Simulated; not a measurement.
# BaGd2CoO5, PBE: a self-consistent calculation at fixed positions

Program: an electronic-structure code (development build), plane waves with its own PAW datasets. The cell is strained, with displaced atoms. It was generated, and needn't be a real material.

## Input

Lengths are in Å, energies in eV and positions fractional. Keys for the starting density, mixing and convergence are left out.

```yaml
crystal:
  lattice:
    - [-0.024037, 5.766525, -0.039635]
    - [3.723355, -0.015464, 0.023831]
    - [1.812934, 2.914827, -5.579046]
  atoms:
    - { symbol: Ba, position: [0.0298, 0.011249, 0.005747] }
    - { symbol: Gd, position: [0.694293, 0.218797, 0.593631] }
    - { symbol: Gd, position: [0.301261, 0.817366, 0.396414] }
    - { symbol: Co, position: [0.491292, 0.466357, 0.003209] }
    - { symbol: O, position: [0.515672, 0.978157, 0.999848] }
    - { symbol: O, position: [0.123716, 0.337619, 0.285806] }
    - { symbol: O, position: [0.601582, 0.34963, 0.291612] }
    - { symbol: O, position: [0.876862, 0.654495, 0.686639] }
    - { symbol: O, position: [0.390125, 0.66158, 0.713901] }
kpoints:
  mp_grid: { grid: [4, 5, 3], shift: [0.5, 0.0, 0.0] }
magnetization:
  spin_polarized: false
scf:
  occupations: { method: fermi_dirac }
  lower_state_search: "off"
hamiltonian:
  pseudopotentials: { kind: paw }
  xc: pbe
basis:
  ecutwfc: 420
```

## Result

- Free energy: -32573.0695 eV per cell, -3619.2299 eV per atom (its zero depends on the PAW datasets)
- Energy extrapolated to zero smearing: -32572.2936 eV per cell
- Valence electrons: 93
- k-points at the start of the run: 30
- Spin: not polarised

Electrons near each atom are the smooth valence density's integral over a sphere (radii in Å: Ba 1.40, Gd 1.40, Co 1.39, O 0.95). The spheres may overlap, only waves up to 11 Å⁻¹ are summed, and the values aren't ionic charges.

| Atom | Electrons |
|---|---|
| Ba 1 | 7.43 |
| Gd 2 | 16.11 |
| Gd 3 | 16.12 |
| Co 4 | 17.36 |
| O 5 | 5.81 |
| O 6 | 5.69 |
| O 7 | 5.66 |
| O 8 | 5.65 |
| O 9 | 5.66 |

Long-wave Fourier components of the smooth valence density, as its integral over the cell times exp(-iG·r), in electrons:

| h k l | d, Å | Re | Im |
|---|---|---|---|
| 0 0 1 | 5.570 | -2.52 | -1.56 |
| 1 0 1 | 5.150 | -23.2 | -2.57 |
| 1 0 0 | 5.092 | -24.4 | -1.87 |
| 0 1 0 | 3.545 | -7.49 | -3.24 |
| 0 1 1 | 3.518 | -9.52 | -3.33 |
| 1 0 2 | 3.142 | 5.63 | 0.30 |
| 1 -1 0 | 3.139 | -8.83 | -4.24 |
| 1 1 1 | 3.116 | -9.06 | 3.44 |
| 1 0 -1 | 3.103 | 4.46 | -1.91 |
| 2 0 1 | 2.883 | 22.5 | -0.81 |
| 0 0 2 | 2.785 | 11.3 | -1.24 |
| 1 -1 1 | 2.757 | 25.9 | 1.09 |
| 1 1 0 | 2.723 | 25.2 | 0.49 |
| 1 1 2 | 2.716 | 25.3 | 2.91 |

This state isn't known to be the ground state.
